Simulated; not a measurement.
# N5P3Ge, HSE06: a self-consistent calculation at fixed positions

Program: an electronic-structure code (development build), plane waves with its own PAW datasets. The cell is a crystal's, with a point defect. It was generated, and needn't be a real material.

## Input

Lengths are in Å, energies in eV and positions fractional. Keys for the starting density, mixing and convergence are left out.

```yaml
crystal:
  lattice:
    - [0.00491, 2.742993, 0.001998]
    - [-0.006261, 0.003364, 4.636721]
    - [6.752386, 1.381908, -2.32652]
  atoms:
    - { symbol: "N", position: [0.121589, 0.943493, 0.787392] }
    - { symbol: "N", position: [0.94473, 0.174805, 0.216743] }
    - { symbol: "N", position: [0.516532, 0.520753, 0.002804] }
    - { symbol: P, position: [0.690079, 0.73938, 0.651481] }
    - { symbol: P, position: [0.310612, 0.134292, 0.375519] }
    - { symbol: P, position: [0.970503, 0.311726, 0.992241] }
    - { symbol: "N", position: [0.724076, 0.952275, 0.460442] }
    - { symbol: "N", position: [0.250466, 0.477085, 0.553478] }
    - { symbol: Ge, position: [0.781456, 0.344826, 0.683721] }
kpoints:
  mp_grid: { grid: [4, 3, 2], shift: [0, 0, 0] }
magnetization:
  spin_polarized: false
scf:
  occupations: { method: fermi_dirac }
hamiltonian:
  pseudopotentials: { kind: paw }
  xc: hse06
total_charge: -2
basis:
  ecutwfc: 420
```

## Result

The hybrid ran on the mesh above. Its free energy and density were then corrected to a 7×4×3 mesh, by adding the change that a PBE run showed between the two meshes.

- Free energy: -8442.8214 eV per cell, -938.0913 eV per atom (its zero depends on the PAW datasets)
- Valence electrons: 56
- k-points at the start of the run: 14
- Spin: not polarised

Electrons near each atom are the smooth valence density's integral over a sphere (radii in Å: N 1.02, P 1.39, Ge 1.40). The spheres may overlap, only waves up to 11 Å⁻¹ are summed, and the values aren't ionic charges.

| Atom | Electrons |
|---|---|
| N 1 | 5.36 |
| N 2 | 5.20 |
| N 3 | 5.39 |
| P 4 | 7.54 |
| P 5 | 7.32 |
| P 6 | 6.86 |
| N 7 | 5.30 |
| N 8 | 5.83 |
| Ge 9 | 15.37 |

Long-wave Fourier components of the smooth valence density, as its integral over the cell times exp(-iG·r), in electrons:

| h k l | d, Å | Re | Im |
|---|---|---|---|
| 0 0 1 | 6.747 | -8.47 | 12.7 |
| 0 1 -1 | 4.389 | -2.90 | 8.42 |
| 0 1 0 | 4.381 | -4.35 | -12.4 |
| 0 0 2 | 3.373 | -2.73 | -7.85 |
| 0 1 -2 | 3.233 | 0.79 | -4.29 |
| 0 1 1 | 3.224 | -0.39 | -5.57 |
| 1 0 1 | 2.690 | -5.47 | -2.13 |
| 1 0 0 | 2.686 | 3.56 | 8.43 |
| 1 1 0 | 2.362 | 9.71 | -6.03 |
| 1 -1 1 | 2.359 | 11.3 | -8.41 |
| 1 0 2 | 2.346 | -1.58 | -5.65 |
| 1 0 -1 | 2.338 | 3.64 | -4.02 |
| 0 1 -3 | 2.335 | -10.7 | -2.35 |
| 0 1 2 | 2.330 | -8.54 | 13.3 |

This state isn't known to be the ground state.
